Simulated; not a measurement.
# Pd3Mo3Sn3, r2SCAN: a self-consistent calculation at fixed positions

Program: an electronic-structure code (development build), plane waves with its own PAW datasets. The cell is a known structure type with other elements put in, then strained and with its atoms displaced. It was generated, and needn't be a real material.

## Input

Lengths are in Å, energies in eV and positions fractional. Keys for the starting density, mixing and convergence are left out.

```yaml
crystal:
  lattice:
    - [6.857543, 0.016454, 0.059521]
    - [-3.414522, 5.784772, -0.034374]
    - [0.033351, -0.002985, 3.920031]
  atoms:
    - { symbol: Pd, position: [0.254065, 0.992793, 0.509993] }
    - { symbol: Pd, position: [0.743746, 0.74268, 0.498582] }
    - { symbol: Pd, position: [0.008482, 0.26712, 0.503786] }
    - { symbol: Mo, position: [0.582295, 0.99951, 0.004674] }
    - { symbol: Mo, position: [0.419172, 0.421339, 0.00747] }
    - { symbol: Mo, position: [0.009203, 0.601753, 0.004654] }
    - { symbol: Sn, position: [0.337051, 0.6709, 0.489398] }
    - { symbol: Sn, position: [0.655587, 0.331983, 0.497226] }
    - { symbol: Sn, position: [0.005217, 0.997888, 0.996216] }
kpoints:
  mp_grid: { grid: [3, 3, 5], shift: [0.5, 0.5, 0.0] }
magnetization:
  spin_polarized: false
scf:
  occupations: { method: fermi_dirac }
  lower_state_search: "off"
hamiltonian:
  pseudopotentials: { kind: paw }
  xc: r2scan
basis:
  ecutwfc: 500
```

## Result

- Free energy: -53973.9297 eV per cell, -5997.1033 eV per atom (its zero depends on the PAW datasets)
- Energy extrapolated to zero smearing: -53973.7866 eV per cell
- Valence electrons: 138
- k-points at the start of the run: 23
- Spin: not polarised

Electrons near each atom are the smooth valence density's integral over a sphere (radii in Å: Pd 1.40, Mo 1.40, Sn 1.40). The spheres may overlap, only waves up to 11 Å⁻¹ are summed, and the values aren't ionic charges.

| Atom | Electrons |
|---|---|
| Pd 1 | 17.63 |
| Pd 2 | 17.59 |
| Pd 3 | 17.52 |
| Mo 4 | 12.44 |
| Mo 5 | 12.46 |
| Mo 6 | 12.44 |
| Sn 7 | 12.76 |
| Sn 8 | 12.68 |
| Sn 9 | 12.69 |

Long-wave Fourier components of the smooth valence density, as its integral over the cell times exp(-iG·r), in electrons:

| h k l | d, Å | Re | Im |
|---|---|---|---|
| 1 0 0 | 5.913 | 5.17 | -2.14 |
| 1 -1 0 | 5.888 | 6.26 | -1.45 |
| 0 1 0 | 5.793 | 5.79 | 2.53 |
| 0 0 1 | 3.920 | -22.3 | -0.56 |
| 2 -1 0 | 3.428 | 3.21 | 11.0 |
| 1 1 0 | 3.372 | 2.95 | -9.26 |
| 1 -2 0 | 3.358 | -0.01 | -10.8 |
| 1 0 1 | 3.288 | 0.85 | 1.34 |
| 1 -1 1 | 3.287 | 1.18 | 0.01 |
| 0 1 -1 | 3.249 | 0.37 | -1.11 |
| 1 0 -1 | 3.246 | -0.08 | -1.06 |
| 0 1 1 | 3.244 | 1.79 | 2.11 |
| 1 -1 -1 | 3.240 | -0.54 | -0.81 |
| 2 0 0 | 2.957 | 5.08 | -3.35 |

This state isn't known to be the ground state.
